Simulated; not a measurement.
# Au4Pt10Ge2, r2SCAN: a self-consistent calculation at fixed positions

Program: an electronic-structure code (development build), plane waves with its own PAW datasets. The cell is disordered. It was generated, and needn't be a real material.

## Input

Lengths are in Å, energies in eV and positions fractional. Keys for the starting density, mixing and convergence are left out.

```yaml
crystal:
  lattice:
    - [6.037473, 0.369134, 0.087505]
    - [-0.452092, 6.387959, -0.132746]
    - [-0.73395, 0.220902, 7.189125]
  atoms:
    - { symbol: Au, position: [0.372112, 0.956392, 0.918774] }
    - { symbol: Au, position: [0.004514, 0.291757, 0.708791] }
    - { symbol: Au, position: [0.033443, 0.669976, 0.854731] }
    - { symbol: Au, position: [0.307379, 0.356925, 0.987114] }
    - { symbol: Pt, position: [0.612076, 0.15718, 0.207345] }
    - { symbol: Pt, position: [0.823335, 0.613515, 0.521515] }
    - { symbol: Pt, position: [0.73194, 0.949872, 0.732887] }
    - { symbol: Pt, position: [0.032212, 0.691521, 0.219979] }
    - { symbol: Pt, position: [0.362881, 0.447637, 0.343321] }
    - { symbol: Pt, position: [0.600555, 0.679482, 0.12713] }
    - { symbol: Ge, position: [0.998585, 0.240604, 0.360194] }
    - { symbol: Ge, position: [0.697962, 0.42071, 0.890167] }
    - { symbol: Pt, position: [0.427057, 0.238742, 0.657166] }
    - { symbol: Pt, position: [0.109925, 0.928759, 0.577185] }
    - { symbol: Pt, position: [0.992669, 0.060193, 0.048179] }
    - { symbol: Pt, position: [0.479186, 0.854552, 0.42763] }
kpoints:
  mp_grid: { grid: [3, 3, 3], shift: [0.0, 0.0, 0.5] }
magnetization:
  spin_polarized: false
scf:
  occupations: { method: cold, width: 0.0607 }
  lower_state_search: "off"
hamiltonian:
  pseudopotentials: { kind: paw }
  xc: r2scan
basis:
  ecutwfc: 500
```

## Result

- Free energy: -186623.3464 eV per cell, -11663.9592 eV per atom (its zero depends on the PAW datasets)
- Energy extrapolated to zero smearing: -186623.3472 eV per cell
- Valence electrons: 284
- k-points at the start of the run: 14
- Spin: not polarised

Electrons near each atom are the smooth valence density's integral over a sphere (radii in Å: Au 1.40, Pt 1.40, Ge 1.40). The spheres may overlap, only waves up to 11 Å⁻¹ are summed, and the values aren't ionic charges.

| Atom | Electrons |
|---|---|
| Au 1 | 18.10 |
| Au 2 | 18.27 |
| Au 3 | 18.15 |
| Au 4 | 18.19 |
| Pt 5 | 16.99 |
| Pt 6 | 17.05 |
| Pt 7 | 17.12 |
| Pt 8 | 17.00 |
| Pt 9 | 17.11 |
| Pt 10 | 17.05 |
| Ge 11 | 13.02 |
| Ge 12 | 13.08 |
| Pt 13 | 17.14 |
| Pt 14 | 17.16 |
| Pt 15 | 17.06 |
| Pt 16 | 17.00 |

Long-wave Fourier components of the smooth valence density, as its integral over the cell times exp(-iG·r), in electrons:

| h k l | d, Å | Re | Im |
|---|---|---|---|
| 0 0 1 | 7.203 | 9.45 | 9.03 |
| 0 1 0 | 6.404 | 7.22 | -4.80 |
| 1 0 0 | 6.027 | 7.79 | -3.83 |
| 1 0 -1 | 4.829 | -4.00 | -22.2 |
| 0 1 1 | 4.825 | 9.31 | 9.29 |
| 0 1 -1 | 4.748 | -13.1 | -19.2 |
| 1 0 1 | 4.441 | -6.46 | 14.0 |
| 1 -1 0 | 4.408 | 10.5 | -11.4 |
| 1 1 0 | 4.371 | -18.2 | 6.99 |
| 1 -1 -1 | 3.889 | -17.4 | 0.99 |
| 1 1 -1 | 3.823 | 5.04 | 25.9 |
| 1 1 1 | 3.656 | 13.6 | -4.73 |
| 1 -1 1 | 3.643 | 20.7 | -9.17 |
| 0 0 2 | 3.601 | -2.39 | 3.39 |

This state isn't known to be the ground state.
